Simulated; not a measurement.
# Cu4O8YBa2, PBE +U: a self-consistent calculation at fixed positions

Program: an electronic-structure code (development build), plane waves with its own PAW datasets. The cell matches entry 1540332 of the Crystallography Open Database, at 1.008 times its volume per atom.

## Input

Lengths are in Å, energies in eV and positions fractional. Keys for the starting density, mixing and convergence are left out.

```yaml
crystal:
  lattice:
    - [-3.86482613, 0.0, 0.0]
    - [0.0, -1.93942125, 13.41820953]
    - [0.0, 1.93942125, 13.41820953]
  atoms:
    - { symbol: Cu, position: [0.0, 0.0668, 0.0668] }
    - { symbol: Cu, position: [0.0, 0.9332, 0.9332] }
    - { symbol: O, position: [0.0, 0.5538, 0.5538] }
    - { symbol: O, position: [0.0, 0.4462, 0.4462] }
    - { symbol: Cu, position: [0.0, 0.21316, 0.21316] }
    - { symbol: Cu, position: [0.0, 0.78684, 0.78684] }
    - { symbol: "Y", position: [0.5, 0.0, 0.0] }
    - { symbol: O, position: [0.0, 0.14375, 0.14375] }
    - { symbol: O, position: [0.0, 0.85625, 0.85625] }
    - { symbol: O, position: [0.5, 0.05418, 0.05418] }
    - { symbol: O, position: [0.5, 0.94582, 0.94582] }
    - { symbol: O, position: [0.0, 0.71619, 0.71619] }
    - { symbol: O, position: [0.0, 0.28381, 0.28381] }
    - { symbol: Ba, position: [0.5, 0.63154, 0.63154] }
    - { symbol: Ba, position: [0.5, 0.36846, 0.36846] }
kpoints:
  mp_grid: { grid: [5, 5, 5], shift: [0.0, 0.0, 0.0] }
magnetization:
  spin_polarized: true
scf:
  occupations: { method: fermi_dirac }
hamiltonian:
  pseudopotentials: { kind: paw }
  xc: pbe
  hubbard:
    projectors: all-electron-ortho-atomic
    sites: [{ species: Cu, l: d, u_eff: 2.49 }]
basis:
  ecutwfc: 420
```

## Result

- Free energy: -46771.4715 eV per cell, -3118.0981 eV per atom (its zero depends on the PAW datasets)
- Energy extrapolated to zero smearing: -46771.4089 eV per cell
- Valence electrons: 155
- k-points at the start of the run: 27
- Spin: collinear, with every site's spin moment under 0.01 μB

Electrons near each atom are the smooth valence density's integral over a sphere (radii in Å: Cu 1.40, O 0.95, Y 1.40, Ba 1.40). The spheres may overlap, only waves up to 11 Å⁻¹ are summed, and the values aren't ionic charges.

| Atom | Electrons |
|---|---|
| Cu 1 | 19.43 |
| Cu 2 | 19.43 |
| O 3 | 5.60 |
| O 4 | 5.60 |
| Cu 5 | 19.31 |
| Cu 6 | 19.31 |
| Y 7 | 13.05 |
| O 8 | 5.67 |
| O 9 | 5.67 |
| O 10 | 6.30 |
| O 11 | 6.30 |
| O 12 | 5.63 |
| O 13 | 5.63 |
| Ba 14 | 7.42 |
| Ba 15 | 7.42 |

Long-wave Fourier components of the smooth valence density, as its integral over the cell times exp(-iG·r), in electrons:

| h k l | d, Å | Re | Im |
|---|---|---|---|
| 0 1 1 | 13.418 | 5.31 | 0.00 |
| 0 2 2 | 6.709 | 13.4 | 0.00 |
| 0 3 3 | 4.473 | -28.2 | 0.00 |
| 1 0 0 | 3.865 | 67.9 | 0.00 |
| 0 0 1 | 3.839 | 40.1 | 0.00 |
| 0 1 0 | 3.839 | 40.1 | 0.00 |
| 1 1 1 | 3.714 | -23.7 | 0.00 |
| 1 -1 -1 | 3.714 | -23.7 | 0.00 |
| 0 1 2 | 3.559 | -0.06 | 0.00 |
| 0 2 1 | 3.559 | -0.06 | 0.00 |
| 0 4 4 | 3.355 | -37.1 | 0.00 |
| 1 2 2 | 3.349 | 15.0 | 0.00 |
| 1 -2 -2 | 3.349 | 15.0 | 0.00 |
| 0 2 3 | 3.144 | 11.9 | 0.00 |

This state isn't known to be the ground state.
